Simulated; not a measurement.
# TmTi, r2SCAN: a self-consistent calculation at fixed positions

Program: an electronic-structure code (development build), plane waves with its own PAW datasets. The cell is a known structure type with other elements put in, at an estimated volume. It was generated, and needn't be a real material.

## Input

Lengths are in Å, energies in eV and positions fractional. Keys for the starting density, mixing and convergence are left out.

```yaml
crystal:
  lattice:
    - [3.42508708, 0.0, 0.0]
    - [0.0, 3.42508708, 0.0]
    - [0.0, 0.0, 3.42508708]
  atoms:
    - { symbol: Tm, position: [0.0, 0.0, 0.0] }
    - { symbol: Ti, position: [0.5, 0.5, 0.5] }
kpoints:
  mp_grid: { grid: [5, 5, 5], shift: [0.0, 0.0, 0.0] }
magnetization:
  spin_polarized: false
scf:
  occupations: { method: fermi_dirac, width: 0.0975 }
  lower_state_search: standard
hamiltonian:
  pseudopotentials: { kind: paw }
  xc: r2scan
basis:
  ecutwfc: 500
```

## Result

- Free energy: -15425.4153 eV per cell, -7712.7076 eV per atom (its zero depends on the PAW datasets)
- Energy extrapolated to zero smearing: -15425.2876 eV per cell
- Valence electrons: 35
- k-points at the start of the run: 10
- Spin: not polarised

Electrons near each atom are the smooth valence density's integral over a sphere (radii in Å: Tm 1.40, Ti 1.40). The spheres may overlap, only waves up to 11 Å⁻¹ are summed, and the values aren't ionic charges.

| Atom | Electrons |
|---|---|
| Tm 1 | 21.16 |
| Ti 2 | 10.78 |

Long-wave Fourier components of the smooth valence density, as its integral over the cell times exp(-iG·r), in electrons:

| h k l | d, Å | Re | Im |
|---|---|---|---|
| 0 0 1 | 3.425 | 8.92 | 0.00 |
| 0 1 0 | 3.425 | 8.92 | 0.00 |
| 1 0 0 | 3.425 | 8.92 | 0.00 |
| 0 1 1 | 2.422 | 19.6 | 0.00 |
| 0 1 -1 | 2.422 | 19.6 | 0.00 |
| 1 0 1 | 2.422 | 19.6 | 0.00 |
| 1 0 -1 | 2.422 | 19.6 | 0.00 |
| 1 1 0 | 2.422 | 19.6 | 0.00 |
| 1 -1 0 | 2.422 | 19.6 | 0.00 |
| 1 1 1 | 1.978 | 6.79 | 0.00 |
| 1 1 -1 | 1.978 | 6.79 | 0.00 |
| 1 -1 1 | 1.978 | 6.79 | 0.00 |
| 1 -1 -1 | 1.978 | 6.79 | 0.00 |
| 0 0 2 | 1.712 | 13.8 | 0.00 |

This state isn't known to be the ground state.
